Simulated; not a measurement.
# DyS2Rb, PBE +U: a self-consistent calculation at fixed positions

Program: an electronic-structure code (development build), plane waves with its own PAW datasets. The cell is a known structure type with other elements put in, then strained and with its atoms displaced. It was generated, and needn't be a real material.

## Input

Lengths are in Å, energies in eV and positions fractional. Keys for the starting density, mixing and convergence are left out.

```yaml
crystal:
  lattice:
    - [1.972633, 3.42429, -0.012262]
    - [-1.971068, 3.423386, -0.010967]
    - [-1.973984, 1.116023, 7.301576]
  atoms:
    - { symbol: Dy, position: [0.473793, 0.047468, 0.515755] }
    - { symbol: S, position: [0.21591, 0.570793, 0.690838] }
    - { symbol: S, position: [0.770817, 0.427931, 0.315602] }
    - { symbol: Rb, position: [0.946787, 0.008152, 0.037301] }
kpoints:
  mp_grid: { grid: [5, 6, 3], shift: [0.5, 0.5, 0.0] }
magnetization:
  spin_polarized: true
scf:
  occupations: { method: fermi_dirac }
hamiltonian:
  pseudopotentials: { kind: paw }
  xc: pbe
  hubbard:
    projectors: all-electron-ortho-atomic
    sites: [{ species: Dy, l: f, u_eff: 2.13 }]
basis:
  ecutwfc: 420
```

## Result

- Free energy: -15683.1476 eV per cell, -3920.7869 eV per atom (its zero depends on the PAW datasets)
- Energy extrapolated to zero smearing: -15683.1474 eV per cell
- Valence electrons: 41
- k-points at the start of the run: 45
- Spin: collinear
- Total spin moment of the cell: about 5.0 μB

Electrons near each atom are the smooth valence density's integral over a sphere (radii in Å: Dy 1.40, S 1.32, Rb 1.40). The spheres may overlap, only waves up to 11 Å⁻¹ are summed, and the values aren't ionic charges. The spin moments are the program's own, from other spheres that don't overlap.

| Atom | Electrons | Spin moment, μB |
|---|---|---|
| Dy 1 | 17.89 | 4.89 |
| S 2 | 5.50 | 0.01 |
| S 3 | 5.50 | 0.01 |
| Rb 4 | 7.52 | 0.00 |

Eigenvalues of the Hubbard occupation matrices (spin up; spin down):

- Dy 1 4f: 1.00 1.00 1.00 1.00 1.00 1.00 1.00; 0.01 0.01 0.01 0.03 0.06 1.00 1.00

Long-wave Fourier components of the smooth valence density, as the integral over the cell of the density times exp(-iG·r), in electrons:

| h k l | d, Å | Re | Im |
|---|---|---|---|
| 0 0 1 | 7.305 | -14.6 | 0.08 |
| 0 0 2 | 3.652 | 13.4 | -4.91 |
| 1 1 0 | 3.386 | -6.97 | 3.23 |
| 1 0 0 | 3.375 | -7.65 | -0.58 |
| 0 1 1 | 3.374 | -8.20 | 3.91 |
| 1 0 -1 | 3.267 | 10.6 | 5.58 |
| 0 1 0 | 3.264 | 11.7 | -4.19 |
| 1 1 1 | 3.262 | 11.4 | -3.00 |
| 1 1 -1 | 2.912 | 19.8 | 1.82 |
| 0 1 2 | 2.896 | 19.0 | -7.92 |
| 1 0 1 | 2.895 | 20.5 | 1.31 |
| 1 0 -2 | 2.700 | -5.78 | -1.34 |
| 0 1 -1 | 2.698 | -4.54 | 3.03 |
| 1 1 2 | 2.689 | -5.28 | 3.16 |

This state isn't known to be the ground state. An open f shell has many self-consistent states, and a run often ends in a higher one.
